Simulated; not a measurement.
# SbIr6EuBa2, PBE: a self-consistent calculation at fixed positions

Program: an electronic-structure code (development build), plane waves with its own PAW datasets. The cell is disordered. It was generated, and needn't be a real material.

## Input

Lengths are in Å, energies in eV and positions fractional. Keys for the starting density, mixing and convergence are left out.

```yaml
crystal:
  lattice:
    - [5.952706, 1.125607, 1.104603]
    - [-1.12447, 6.78631, 1.326825]
    - [0.016122, -0.794651, 4.822118]
  atoms:
    - { symbol: Sb, position: [0.650481, 0.702518, 0.442955] }
    - { symbol: Ir, position: [0.676391, 0.82241, 0.953001] }
    - { symbol: Ir, position: [0.797814, 0.025321, 0.433425] }
    - { symbol: Ir, position: [0.33697, 0.566724, 0.755491] }
    - { symbol: Ir, position: [0.928596, 0.560131, 0.724537] }
    - { symbol: Ir, position: [0.415964, 0.989045, 0.666371] }
    - { symbol: Ir, position: [0.71815, 0.41158, 0.156674] }
    - { symbol: Eu, position: [0.98825, 0.11131, 0.894166] }
    - { symbol: Ba, position: [0.247299, 0.30565, 0.335704] }
    - { symbol: Ba, position: [0.217448, 0.783977, 0.262214] }
kpoints:
  mp_grid: { grid: [3, 3, 4], shift: [0.0, 0.0, 0.5] }
magnetization:
  spin_polarized: false
scf:
  occupations: { method: fermi_dirac }
  lower_state_search: "off"
hamiltonian:
  pseudopotentials: { kind: paw }
  xc: pbe
basis:
  ecutwfc: 420
```

## Result

- Free energy: -98749.2367 eV per cell, -9874.9237 eV per atom (its zero depends on the PAW datasets)
- Energy extrapolated to zero smearing: -98748.7408 eV per cell
- Valence electrons: 154
- k-points at the start of the run: 18
- Spin: not polarised

Electrons near each atom are the smooth valence density's integral over a sphere (radii in Å: Sb 1.40, Ir 1.40, Eu 1.40, Ba 1.40). The spheres may overlap, only waves up to 11 Å⁻¹ are summed, and the values aren't ionic charges.

| Atom | Electrons |
|---|---|
| Sb 1 | 13.95 |
| Ir 2 | 16.24 |
| Ir 3 | 16.16 |
| Ir 4 | 16.06 |
| Ir 5 | 16.15 |
| Ir 6 | 16.22 |
| Ir 7 | 15.94 |
| Eu 8 | 15.07 |
| Ba 9 | 7.59 |
| Ba 10 | 7.69 |

Long-wave Fourier components of the smooth valence density, as its integral over the cell times exp(-iG·r), in electrons:

| h k l | d, Å | Re | Im |
|---|---|---|---|
| 0 1 0 | 6.993 | 2.39 | 19.5 |
| 1 0 0 | 6.080 | -3.83 | 24.9 |
| 0 0 1 | 4.830 | -4.93 | 18.3 |
| 1 1 0 | 4.712 | -7.77 | -13.6 |
| 1 -1 0 | 4.474 | 6.10 | 21.0 |
| 1 0 1 | 4.091 | 24.1 | 6.86 |
| 0 1 1 | 4.013 | -16.2 | -5.14 |
| 0 1 -1 | 3.937 | 4.86 | -6.23 |
| 1 1 1 | 3.615 | 9.70 | -24.4 |
| 1 0 -1 | 3.534 | -7.18 | 1.02 |
| 0 2 0 | 3.497 | 22.3 | -10.6 |
| 1 -1 1 | 3.453 | -4.60 | -9.19 |
| 1 1 -1 | 3.174 | 9.79 | 5.86 |
| 1 -1 -1 | 3.135 | 13.1 | 6.80 |

This state isn't known to be the ground state.
